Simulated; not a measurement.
# Mg2Ir4Tb4, a composed functional: a self-consistent calculation at fixed positions

Program: an electronic-structure code (development build), plane waves with its own PAW datasets. The cell is a known structure type with other elements put in, at an estimated volume. It was generated, and needn't be a real material.

## Input

Lengths are in Å, energies in eV and positions fractional. Keys for the starting density, mixing and convergence are left out.

```yaml
crystal:
  lattice:
    - [7.676103, 0.0, 0.0]
    - [0.0, 7.676103, 0.0]
    - [0.0, 0.0, 3.830703]
  atoms:
    - { symbol: Mg, position: [0.0, 0.0, 0.0] }
    - { symbol: Mg, position: [0.5, 0.5, 0.0] }
    - { symbol: Ir, position: [0.36806, 0.86806, 0.0] }
    - { symbol: Ir, position: [0.13194, 0.36806, 0.0] }
    - { symbol: Ir, position: [0.63194, 0.13194, 0.0] }
    - { symbol: Ir, position: [0.86806, 0.63194, 0.0] }
    - { symbol: Tb, position: [0.16867, 0.66867, 0.5] }
    - { symbol: Tb, position: [0.33133, 0.16867, 0.5] }
    - { symbol: Tb, position: [0.83133, 0.33133, 0.5] }
    - { symbol: Tb, position: [0.66867, 0.83133, 0.5] }
kpoints:
  mp_grid: { grid: [3, 3, 5], shift: [0.5, 0.5, 0.5] }
magnetization:
  spin_polarized: false
scf:
  occupations: { method: fermi_dirac }
  lower_state_search: standard
hamiltonian:
  pseudopotentials: { kind: paw }
  xc: { exchange: r2scan, correlation: pbesol }
basis:
  ecutwfc: 500
```

## Result

- Free energy: -91561.1234 eV per cell, -9156.1123 eV per atom (its zero depends on the PAW datasets)
- Energy extrapolated to zero smearing: -91560.9923 eV per cell
- Valence electrons: 164
- k-points at the start of the run: 23 (the crystal's symmetry wasn't imposed)
- Spin: not polarised

Electrons near each atom are the smooth valence density's integral over a sphere (radii in Å: Mg 1.40, Ir 1.40, Tb 1.40). The spheres may overlap, only waves up to 11 Å⁻¹ are summed, and the values aren't ionic charges.

| Atom | Electrons |
|---|---|
| Mg 1 | 8.89 |
| Mg 2 | 8.89 |
| Ir 3 | 16.01 |
| Ir 4 | 16.01 |
| Ir 5 | 16.01 |
| Ir 6 | 16.01 |
| Tb 7 | 16.82 |
| Tb 8 | 16.82 |
| Tb 9 | 16.82 |
| Tb 10 | 16.82 |

Long-wave Fourier components of the smooth valence density, as its integral over the cell times exp(-iG·r), in electrons:

| h k l | d, Å | Re | Im |
|---|---|---|---|
| 1 1 0 | 5.428 | -24.1 | 0.00 |
| 1 -1 0 | 5.428 | -24.1 | 0.00 |
| 0 2 0 | 3.838 | -17.3 | 0.00 |
| 2 0 0 | 3.838 | -17.3 | 0.00 |
| 0 0 1 | 3.831 | 10.6 | 0.00 |
| 1 2 0 | 3.433 | -4.53 | 0.00 |
| 1 -2 0 | 3.433 | 4.53 | 0.00 |
| 2 1 0 | 3.433 | 4.54 | 0.00 |
| 2 -1 0 | 3.433 | -4.54 | 0.00 |
| 1 1 1 | 3.130 | 7.00 | 0.00 |
| 1 1 -1 | 3.130 | 7.00 | 0.00 |
| 1 -1 1 | 3.130 | 7.00 | 0.00 |
| 1 -1 -1 | 3.130 | 7.00 | 0.00 |
| 2 2 0 | 2.714 | 25.4 | 0.00 |

This state isn't known to be the ground state.
